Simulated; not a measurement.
# MoO3Ba, r2SCAN: a self-consistent calculation at fixed positions

Program: an electronic-structure code (development build), plane waves with its own PAW datasets. The cell is a known structure type with other elements put in, at an estimated volume. It was generated, and needn't be a real material.

## Input

Lengths are in Å, energies in eV and positions fractional. Keys for the starting density, mixing and convergence are left out.

```yaml
crystal:
  lattice:
    - [4.01458513, 0.0, 0.0]
    - [0.0, 4.01458513, 0.0]
    - [0.0, 0.0, 4.01458513]
  atoms:
    - { symbol: Mo, position: [0.0, 0.0, 0.0], spin: 2.0 }
    - { symbol: O, position: [0.5, 0.0, 0.0] }
    - { symbol: O, position: [0.0, 0.5, 0.0] }
    - { symbol: O, position: [0.0, 0.0, 0.5] }
    - { symbol: Ba, position: [0.5, 0.5, 0.5] }
kpoints:
  mp_grid: { grid: [5, 5, 5], shift: [0.5, 0.5, 0.5] }
magnetization:
  spin_polarized: true
scf:
  occupations: { method: fermi_dirac }
hamiltonian:
  pseudopotentials: { kind: paw }
  xc: r2scan
basis:
  ecutwfc: 500
```

## Result

- Free energy: -12643.1275 eV per cell, -2528.6255 eV per atom (its zero depends on the PAW datasets)
- Energy extrapolated to zero smearing: -12643.1094 eV per cell
- Valence electrons: 42
- k-points at the start of the run: 10
- Spin: collinear
- Total spin moment of the cell: about 1.0 μB

Electrons near each atom are the smooth valence density's integral over a sphere (radii in Å: Mo 1.40, O 0.95, Ba 1.40). The spheres may overlap, only waves up to 11 Å⁻¹ are summed, and the values aren't ionic charges. The spin moments are the program's own, from other spheres that don't overlap.

| Atom | Electrons | Spin moment, μB |
|---|---|---|
| Mo 1 | 13.25 | 0.54 |
| O 2 | 5.79 | 0.04 |
| O 3 | 5.79 | 0.04 |
| O 4 | 5.79 | 0.04 |
| Ba 5 | 7.44 | 0.00 |

Long-wave Fourier components of the smooth valence density, as its integral over the cell times exp(-iG·r), in electrons:

| h k l | d, Å | Re | Im |
|---|---|---|---|
| 0 0 1 | 4.015 | 9.53 | 0.00 |
| 0 1 0 | 4.015 | 9.53 | 0.00 |
| 1 0 0 | 4.015 | 9.53 | 0.00 |
| 0 1 1 | 2.839 | 5.87 | 0.00 |
| 0 1 -1 | 2.839 | 5.87 | 0.00 |
| 1 0 1 | 2.839 | 5.87 | 0.00 |
| 1 0 -1 | 2.839 | 5.87 | 0.00 |
| 1 1 0 | 2.839 | 5.87 | 0.00 |
| 1 -1 0 | 2.839 | 5.87 | 0.00 |
| 1 1 1 | 2.318 | -7.20 | 0.00 |
| 1 1 -1 | 2.318 | -7.20 | 0.00 |
| 1 -1 1 | 2.318 | -7.20 | 0.00 |
| 1 -1 -1 | 2.318 | -7.20 | 0.00 |
| 0 0 2 | 2.007 | 14.5 | 0.00 |

This state isn't known to be the ground state.
